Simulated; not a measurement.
# SnF2N2H4, PBEsol: a self-consistent calculation at fixed positions

Program: an electronic-structure code (development build), plane waves with its own PAW datasets. The cell is a slab in vacuum. It was generated, and needn't be a real material.

## Input

Lengths are in Å, energies in eV and positions fractional. Keys for the starting density, mixing and convergence are left out.

```yaml
crystal:
  lattice:
    - [4.999571, 0.0, 0.0]
    - [0.019622, 3.332542, 0.0]
    - [0.0, 0.0, 16.99386]
  atoms:
    - { symbol: Sn, position: [0.034313, 0.9458, 0.030954] }
    - { symbol: F, position: [0.940571, 0.471412, 0.267871] }
    - { symbol: F, position: [0.311233, 0.984744, 0.09764] }
    - { symbol: "N", position: [0.818527, 0.452875, 0.091199] }
    - { symbol: "N", position: [0.441117, 0.953517, 0.269199] }
    - { symbol: H, position: [0.617912, 0.449258, 0.09651] }
    - { symbol: H, position: [0.627089, 0.995046, 0.270262] }
    - { symbol: H, position: [0.891086, 0.450974, 0.155476] }
    - { symbol: H, position: [0.368336, 0.935552, 0.205473] }
kpoints:
  mp_grid: { grid: [4, 5, 1], shift: [0.0, 0.0, 0.0] }
magnetization:
  spin_polarized: false
scf:
  occupations: { method: gaussian, width: 0.035 }
  lower_state_search: "off"
hamiltonian:
  pseudopotentials: { kind: paw }
  xc: pbesol
basis:
  ecutwfc: 420
```

## Result

- Free energy: -8365.5155 eV per cell, -929.5017 eV per atom (its zero depends on the PAW datasets)
- Energy extrapolated to zero smearing: -8365.5128 eV per cell
- Valence electrons: 42
- k-points at the start of the run: 11
- Spin: not polarised

Electrons near each atom are the smooth valence density's integral over a sphere (radii in Å: Sn 1.40, F 0.96, N 1.02, H 0.66). The spheres may overlap, only waves up to 11 Å⁻¹ are summed, and the values aren't ionic charges.

| Atom | Electrons |
|---|---|
| Sn 1 | 12.69 |
| F 2 | 6.46 |
| F 3 | 6.80 |
| N 4 | 5.17 |
| N 5 | 4.79 |
| H 6 | 0.96 |
| H 7 | 1.10 |
| H 8 | 0.72 |
| H 9 | 0.75 |

Long-wave Fourier components of the smooth valence density, as its integral over the cell times exp(-iG·r), in electrons:

| h k l | d, Å | Re | Im |
|---|---|---|---|
| 0 0 1 | 16.994 | 23.2 | -24.5 |
| 0 0 2 | 8.497 | 3.12 | -14.7 |
| 0 0 3 | 5.665 | 9.83 | -6.44 |
| 1 0 0 | 5.000 | 11.4 | -2.54 |
| 1 0 1 | 4.796 | 9.40 | -6.22 |
| 1 0 -1 | 4.796 | 9.83 | -0.43 |
| 1 0 2 | 4.309 | 5.42 | -5.82 |
| 1 0 -2 | 4.309 | 10.1 | -0.59 |
| 0 0 4 | 4.248 | 8.81 | -18.5 |
| 1 0 3 | 3.748 | 5.46 | -3.45 |
| 1 0 -3 | 3.748 | 11.8 | 2.25 |
| 0 0 5 | 3.399 | -9.68 | -16.6 |
| 0 1 0 | 3.333 | 8.37 | 2.35 |
| 0 1 1 | 3.270 | 9.58 | 1.07 |

This state isn't known to be the ground state.
